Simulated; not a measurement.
# W, PBE: a self-consistent calculation at fixed positions

Program: an electronic-structure code (development build), plane waves with its own PAW datasets. The system is an isolated atom, molecule or cluster in a periodic box.

## Input

Lengths are in Å, energies in eV and positions fractional. Keys for the starting density, mixing and convergence are left out.

```yaml
crystal:
  lattice:
    - [7.272917, 0.0, 0.0]
    - [0.0, 5.665742, 0.0]
    - [0.0, 0.0, 9.66326]
  atoms:
    - { symbol: W, position: [0.118523, 0.438123, 0.103349] }
kpoints:
  mp_grid: { grid: [1, 1, 1], shift: [0.0, 0.0, 0.0] }
magnetization:
  spin_polarized: false
scf:
  occupations: { method: fermi_dirac }
  lower_state_search: "off"
hamiltonian:
  pseudopotentials: { kind: paw }
  xc: pbe
basis:
  ecutwfc: 420
```

## Result

- Free energy: -10374.4410 eV per cell, -10374.4410 eV per atom (its zero depends on the PAW datasets)
- Energy extrapolated to zero smearing: -10374.1166 eV per cell
- Valence electrons: 14
- k-points at the start of the run: 1
- Spin: not polarised

Electrons near each atom are the smooth valence density's integral over a sphere (radii in Å: W 1.40). The spheres may overlap, only waves up to 11 Å⁻¹ are summed, and the values aren't ionic charges.

| Atom | Electrons |
|---|---|
| W 1 | 11.74 |

Long-wave Fourier components of the smooth valence density, as its integral over the cell times exp(-iG·r), in electrons:

| h k l | d, Å | Re | Im |
|---|---|---|---|
| 0 0 1 | 9.663 | 10.3 | -7.83 |
| 1 0 0 | 7.273 | 8.97 | -8.27 |
| 1 0 1 | 5.811 | 2.00 | -11.2 |
| 1 0 -1 | 5.811 | 11.3 | -1.08 |
| 0 1 0 | 5.666 | -10.3 | -4.24 |
| 0 1 1 | 4.888 | -10.1 | 2.70 |
| 0 1 -1 | 4.888 | -5.32 | -9.01 |
| 0 0 2 | 4.832 | 2.82 | -10.1 |
| 1 1 0 | 4.470 | -9.33 | 3.47 |
| 1 -1 0 | 4.470 | -4.22 | 9.02 |
| 1 1 1 | 4.057 | -5.02 | 7.91 |
| 1 1 -1 | 4.057 | -8.97 | -2.71 |
| 1 -1 1 | 4.057 | 1.97 | 9.16 |
| 1 -1 -1 | 4.057 | -8.30 | 4.36 |

This state isn't known to be the ground state.
